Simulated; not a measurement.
# MnBeH3, r2SCAN: a self-consistent calculation at fixed positions

Program: an electronic-structure code (development build), plane waves with its own PAW datasets. The cell is a known structure type with other elements put in, then strained and with its atoms displaced. It was generated, and needn't be a real material.

## Input

Lengths are in Å, energies in eV and positions fractional. Keys for the starting density, mixing and convergence are left out.

```yaml
crystal:
  lattice:
    - [3.090259, -0.000306, 0.000842]
    - [-0.000306, 3.089602, -0.00045]
    - [0.000842, -0.00045, 3.087156]
  atoms:
    - { symbol: Mn, position: [0.504392, 0.470818, 0.515104] }
    - { symbol: Be, position: [0.024451, 0.003679, 0.958241] }
    - { symbol: H, position: [0.99976, 0.029049, 0.481159] }
    - { symbol: H, position: [0.5062, 0.022324, 0.000316] }
    - { symbol: H, position: [0.038413, 0.498211, 0.973904] }
kpoints:
  mp_grid: { grid: [6, 6, 6], shift: [0.5, 0.5, 0.5] }
magnetization:
  spin_polarized: false
scf:
  occupations: { method: methfessel_paxton, width: 0.2216 }
  lower_state_search: "off"
hamiltonian:
  pseudopotentials: { kind: paw }
  xc: r2scan
basis:
  ecutwfc: 500
```

## Result

- Free energy: -4042.0586 eV per cell, -808.4117 eV per atom (its zero depends on the PAW datasets)
- Energy extrapolated to zero smearing: -4042.0608 eV per cell
- Valence electrons: 20
- k-points at the start of the run: 108
- Spin: not polarised

Electrons near each atom are the smooth valence density's integral over a sphere (radii in Å: Mn 1.40, Be 1.31, H 0.66). The spheres may overlap, only waves up to 11 Å⁻¹ are summed, and the values aren't ionic charges.

| Atom | Electrons |
|---|---|
| Mn 1 | 14.48 |
| Be 2 | 2.71 |
| H 3 | 0.70 |
| H 4 | 0.70 |
| H 5 | 0.70 |

Long-wave Fourier components of the smooth valence density, as its integral over the cell times exp(-iG·r), in electrons:

| h k l | d, Å | Re | Im |
|---|---|---|---|
| 1 0 0 | 3.090 | -9.38 | 0.04 |
| 0 1 0 | 3.090 | -9.18 | -2.21 |
| 0 0 1 | 3.087 | -9.33 | 1.25 |
| 1 -1 0 | 2.185 | 7.65 | -1.59 |
| 1 1 0 | 2.185 | 7.74 | 1.36 |
| 1 0 1 | 2.185 | 7.76 | -1.06 |
| 0 1 -1 | 2.184 | 7.51 | 2.37 |
| 0 1 1 | 2.183 | 7.79 | 0.66 |
| 1 0 -1 | 2.183 | 7.75 | 0.37 |
| 1 -1 1 | 1.784 | -7.44 | 1.89 |
| 1 1 1 | 1.784 | -7.74 | -0.30 |
| 1 1 -1 | 1.783 | -7.51 | -1.36 |
| 1 -1 -1 | 1.783 | -7.68 | 0.84 |
| 2 0 0 | 1.545 | 6.13 | -0.43 |

This state isn't known to be the ground state.
